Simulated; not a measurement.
# Rb4Cl12Pb2, revPBE: a self-consistent calculation at fixed positions

Program: an electronic-structure code (development build), plane waves with its own PAW datasets. The cell is a crystal's, with a point defect. It was generated, and needn't be a real material.

## Input

Lengths are in Å, energies in eV and positions fractional. Keys for the starting density, mixing and convergence are left out.

```yaml
crystal:
  lattice:
    - [-10.631265, 5.241243, 5.157387]
    - [5.270548, -0.010414, 5.077632]
    - [5.27431, 5.172774, -0.014176]
  atoms:
    - { symbol: Rb, position: [0.132825, 0.331923, 0.35706] }
    - { symbol: Rb, position: [0.614884, 0.835068, 0.819063] }
    - { symbol: Rb, position: [0.357029, 0.095434, 0.125415] }
    - { symbol: Rb, position: [0.880519, 0.695869, 0.546544] }
    - { symbol: Cl, position: [0.393958, 0.618099, 0.604369] }
    - { symbol: Cl, position: [0.863058, 0.092119, 0.136933] }
    - { symbol: Cl, position: [0.088993, 0.902385, 0.314319] }
    - { symbol: Cl, position: [0.61352, 0.43072, 0.76948] }
    - { symbol: Cl, position: [0.119454, 0.891895, 0.888909] }
    - { symbol: Cl, position: [0.649283, 0.387171, 0.386166] }
    - { symbol: Cl, position: [0.376031, 0.62829, 0.118225] }
    - { symbol: Cl, position: [0.86557, 0.13875, 0.622187] }
    - { symbol: Pb, position: [0.124048, 0.393913, 0.908364] }
    - { symbol: Cl, position: [0.631551, 0.83178, 0.426102] }
    - { symbol: Cl, position: [0.38963, 0.088377, 0.622698] }
    - { symbol: Cl, position: [0.899999, 0.680407, 0.120449] }
    - { symbol: Pb, position: [0.990455, 0.049736, 0.936759] }
    - { symbol: Cl, position: [0.508146, 0.513815, 0.456975] }
kpoints:
  mp_grid: { grid: [2, 3, 3], shift: [0.5, 0.5, 0.0] }
magnetization:
  spin_polarized: false
scf:
  occupations: { method: gaussian, width: 0.0922 }
  lower_state_search: "off"
hamiltonian:
  pseudopotentials: { kind: paw }
  xc: revpbe
basis:
  ecutwfc: 420
```

## Result

- Free energy: -49919.9718 eV per cell, -2773.3318 eV per atom (its zero depends on the PAW datasets)
- Energy extrapolated to zero smearing: -49919.9473 eV per cell
- Valence electrons: 148
- k-points at the start of the run: 9
- Spin: not polarised

Electrons near each atom are the smooth valence density's integral over a sphere (radii in Å: Rb 1.40, Cl 1.28, Pb 1.40). The spheres may overlap, only waves up to 11 Å⁻¹ are summed, and the values aren't ionic charges.

| Atom | Electrons |
|---|---|
| Rb 1 | 7.47 |
| Rb 2 | 7.47 |
| Rb 3 | 7.44 |
| Rb 4 | 7.48 |
| Cl 5 | 6.14 |
| Cl 6 | 6.22 |
| Cl 7 | 6.29 |
| Cl 8 | 6.19 |
| Cl 9 | 6.26 |
| Cl 10 | 6.12 |
| Cl 11 | 6.12 |
| Cl 12 | 6.32 |
| Pb 13 | 12.03 |
| Cl 14 | 6.17 |
| Cl 15 | 6.10 |
| Cl 16 | 6.29 |
| Pb 17 | 12.44 |
| Cl 18 | 6.09 |

Long-wave Fourier components of the smooth valence density, as the integral over the cell of the density times exp(-iG·r), in electrons:

| h k l | d, Å | Re | Im |
|---|---|---|---|
| 1 0 0 | 12.076 | 12.2 | -2.09 |
| 1 -1 -1 | 6.324 | 9.17 | 8.96 |
| 0 0 1 | 6.249 | 4.05 | 4.04 |
| 0 1 0 | 6.165 | 5.53 | 1.23 |
| 2 0 0 | 6.038 | 20.7 | -4.29 |
| 1 0 -1 | 5.993 | 27.5 | -11.1 |
| 1 -1 0 | 5.987 | 27.7 | 10.9 |
| 0 1 1 | 5.972 | 15.5 | -4.51 |
| 2 -1 -1 | 5.294 | 18.0 | 9.55 |
| 1 0 1 | 5.192 | 19.7 | -15.3 |
| 1 1 0 | 5.101 | 8.74 | -6.04 |
| 2 -1 0 | 4.811 | 10.4 | 8.97 |
| 2 0 -1 | 4.779 | -2.63 | -8.07 |
| 1 1 1 | 4.725 | 4.29 | 0.69 |

This state isn't known to be the ground state.
